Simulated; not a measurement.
# Yb2N2, LDA +U: a self-consistent calculation at fixed positions

Program: an electronic-structure code (development build), plane waves with its own PAW datasets. The cell is a known structure type with other elements put in, at an estimated volume. It was generated, and needn't be a real material.

## Input

Lengths are in Å, energies in eV and positions fractional. Keys for the starting density, mixing and convergence are left out.

```yaml
crystal:
  lattice:
    - [4.74968021, 2.37484011, 2.37484011]
    - [2.37484011, 4.74968021, 2.37484011]
    - [2.37484011, 2.37484011, 4.74968021]
  symmetry: { detect: false, time_reversal: true }
  atoms:
    - { symbol: Yb, position: [0.0, 0.0, 0.0], spin: 1.0 }
    - { symbol: Yb, position: [0.5, 0.5, 0.5], spin: 1.0 }
    - { symbol: "N", position: [0.25, 0.25, 0.25] }
    - { symbol: "N", position: [0.75, 0.75, 0.75] }
kpoints:
  mp_grid: { grid: [6, 6, 6], shift: [0.5, 0.5, 0.5] }
magnetization:
  spin_polarized: true
scf:
  occupations: { method: fermi_dirac }
hamiltonian:
  pseudopotentials: { kind: paw }
  xc: lda
  hubbard:
    projectors: all-electron-ortho-atomic
    sites: [{ species: Yb, l: f, u_eff: 6.81 }]
basis:
  ecutwfc: 420
```

## Result

- Free energy: -27872.9779 eV per cell, -6968.2445 eV per atom (its zero depends on the PAW datasets)
- Energy extrapolated to zero smearing: -27872.9741 eV per cell
- Valence electrons: 58
- k-points at the start of the run: 108
- Spin: collinear
- Total spin moment of the cell: about 2.0 μB

Electrons near each atom are the smooth valence density's integral over a sphere (radii in Å: Yb 1.40, N 1.02). The spheres may overlap, only waves up to 11 Å⁻¹ are summed, and the values aren't ionic charges. The spin moments are the program's own, from other spheres that don't overlap.

| Atom | Electrons | Spin moment, μB |
|---|---|---|
| Yb 1 | 22.21 | 0.97 |
| Yb 2 | 22.21 | 0.97 |
| N 3 | 4.86 | 0.01 |
| N 4 | 4.86 | 0.01 |

Long-wave Fourier components of the smooth valence density, as its integral over the cell times exp(-iG·r), in electrons:

| h k l | d, Å | Re | Im |
|---|---|---|---|
| 2 2 2 | 2.742 | 24.3 | 0.00 |
| 0 1 1 | 2.742 | 24.3 | 0.00 |
| 1 0 1 | 2.742 | 24.3 | 0.00 |
| 1 1 0 | 2.742 | 24.3 | 0.00 |
| 1 2 1 | 2.375 | 33.1 | 0.00 |
| 1 1 2 | 2.375 | 33.1 | 0.00 |
| 2 1 1 | 2.375 | 33.1 | 0.00 |
| 2 3 3 | 1.679 | 21.5 | 0.00 |
| 3 3 2 | 1.679 | 21.5 | 0.00 |
| 3 2 3 | 1.679 | 21.5 | 0.00 |
| 0 1 -1 | 1.679 | 21.5 | 0.00 |
| 1 -1 0 | 1.679 | 21.5 | 0.00 |
| 1 0 -1 | 1.679 | 21.5 | 0.00 |
| 1 -1 1 | 1.449 | 0.04 | 0.00 |

This state isn't known to be the ground state.
